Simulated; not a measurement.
# YGe2Rh2, PBE: a self-consistent calculation at fixed positions

Program: an electronic-structure code (development build), plane waves with its own PAW datasets. The cell is strained, with displaced atoms. It was generated, and needn't be a real material.

## Input

Lengths are in Å, energies in eV and positions fractional. Keys for the starting density, mixing and convergence are left out.

```yaml
crystal:
  lattice:
    - [0.04918, 4.152551, -0.112438]
    - [3.873185, 0.04918, 0.019449]
    - [1.936991, 2.240721, -5.182581]
  atoms:
    - { symbol: "Y", position: [0.997693, 0.967089, 0.00923] }
    - { symbol: Ge, position: [0.410486, 0.361032, 0.242932] }
    - { symbol: Ge, position: [0.552904, 0.617941, 0.77026] }
    - { symbol: Rh, position: [0.816073, 0.293235, 0.51231] }
    - { symbol: Rh, position: [0.2392, 0.710939, 0.535749] }
kpoints:
  mp_grid: { grid: [5, 5, 4], shift: [0.0, 0.5, 0.5] }
magnetization:
  spin_polarized: false
scf:
  occupations: { method: fermi_dirac }
  lower_state_search: "off"
hamiltonian:
  pseudopotentials: { kind: paw }
  xc: pbe
basis:
  ecutwfc: 420
```

## Result

- Free energy: -25247.0681 eV per cell, -5049.4136 eV per atom (its zero depends on the PAW datasets)
- Energy extrapolated to zero smearing: -25247.0250 eV per cell
- Valence electrons: 73
- k-points at the start of the run: 50
- Spin: not polarised

Electrons near each atom are the smooth valence density's integral over a sphere (radii in Å: Y 1.40, Ge 1.40, Rh 1.40). The spheres may overlap, only waves up to 11 Å⁻¹ are summed, and the values aren't ionic charges.

| Atom | Electrons |
|---|---|
| Y 1 | 8.91 |
| Ge 2 | 13.48 |
| Ge 3 | 13.78 |
| Rh 4 | 16.69 |
| Rh 5 | 16.69 |

Long-wave Fourier components of the smooth valence density, as its integral over the cell times exp(-iG·r), in electrons:

| h k l | d, Å | Re | Im |
|---|---|---|---|
| 0 0 1 | 5.130 | -18.1 | 3.77 |
| 1 0 1 | 3.920 | -8.41 | 0.27 |
| 1 0 0 | 3.774 | -6.90 | -3.19 |
| 0 1 0 | 3.636 | -14.8 | 0.43 |
| 0 1 1 | 3.610 | -5.84 | -0.18 |
| 1 1 1 | 2.866 | 5.34 | 9.66 |
| 1 -1 0 | 2.796 | 2.11 | 3.18 |
| 1 0 2 | 2.712 | 21.1 | -0.83 |
| 0 1 -1 | 2.577 | 21.7 | 3.21 |
| 1 0 -1 | 2.571 | 4.64 | 1.41 |
| 0 0 2 | 2.565 | 4.31 | -4.49 |
| 0 1 2 | 2.550 | 12.0 | 0.88 |
| 1 1 2 | 2.534 | 16.8 | -7.89 |
| 1 -1 1 | 2.502 | 16.3 | -6.55 |

This state isn't known to be the ground state.
